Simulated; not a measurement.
# CeCo2B2, r2SCAN: a self-consistent calculation at fixed positions

Program: an electronic-structure code (development build), plane waves with its own PAW datasets. The cell is a crystal's, with a point defect. It was generated, and needn't be a real material.

## Input

Lengths are in Å, energies in eV and positions fractional. Keys for the starting density, mixing and convergence are left out.

```yaml
crystal:
  lattice:
    - [2.625352, 4.412624, -0.045856]
    - [-2.639426, 4.42075, -0.050397]
    - [0.002841, -0.034774, 3.21822]
  atoms:
    - { symbol: Ce, position: [0.976187, 0.986252, 0.98148] }
    - { symbol: Co, position: [0.51327, 0.02151, 0.485703] }
    - { symbol: Co, position: [0.980673, 0.565439, 0.489607] }
    - { symbol: B, position: [0.356727, 0.357686, 0.979336] }
    - { symbol: B, position: [0.680167, 0.64593, 0.989571] }
kpoints:
  mp_grid: { grid: [4, 4, 6], shift: [0.5, 0.0, 0.0] }
magnetization:
  spin_polarized: false
scf:
  occupations: { method: fermi_dirac }
  lower_state_search: standard
hamiltonian:
  pseudopotentials: { kind: paw }
  xc: r2scan
basis:
  ecutwfc: 500
```

## Result

- Free energy: -17163.8433 eV per cell, -3432.7687 eV per atom (its zero depends on the PAW datasets)
- Energy extrapolated to zero smearing: -17163.7543 eV per cell
- Valence electrons: 52
- k-points at the start of the run: 48
- Spin: not polarised

Electrons near each atom are the smooth valence density's integral over a sphere (radii in Å: Ce 1.40, Co 1.39, B 1.15). The spheres may overlap, only waves up to 11 Å⁻¹ are summed, and the values aren't ionic charges.

| Atom | Electrons |
|---|---|
| Ce 1 | 9.46 |
| Co 2 | 16.82 |
| Co 3 | 16.98 |
| B 4 | 2.47 |
| B 5 | 2.52 |

Long-wave Fourier components of the smooth valence density, as its integral over the cell times exp(-iG·r), in electrons:

| h k l | d, Å | Re | Im |
|---|---|---|---|
| 0 1 0 | 4.528 | 5.97 | 4.65 |
| 1 0 0 | 4.516 | 5.14 | 4.48 |
| 1 1 0 | 4.416 | -22.6 | 9.41 |
| 0 0 1 | 3.218 | -18.1 | -1.14 |
| 0 1 -1 | 2.639 | 1.25 | -2.77 |
| 1 0 -1 | 2.633 | 2.30 | -2.35 |
| 1 -1 0 | 2.632 | -16.2 | -6.63 |
| 1 1 -1 | 2.628 | 24.9 | -7.08 |
| 1 0 1 | 2.609 | 2.60 | -1.18 |
| 0 1 1 | 2.607 | 1.58 | -2.87 |
| 1 1 1 | 2.574 | 25.0 | -2.93 |
| 1 2 0 | 2.573 | 2.78 | -2.56 |
| 2 1 0 | 2.566 | 4.34 | -0.70 |
| 0 2 0 | 2.264 | 19.3 | -10.2 |

This state isn't known to be the ground state.
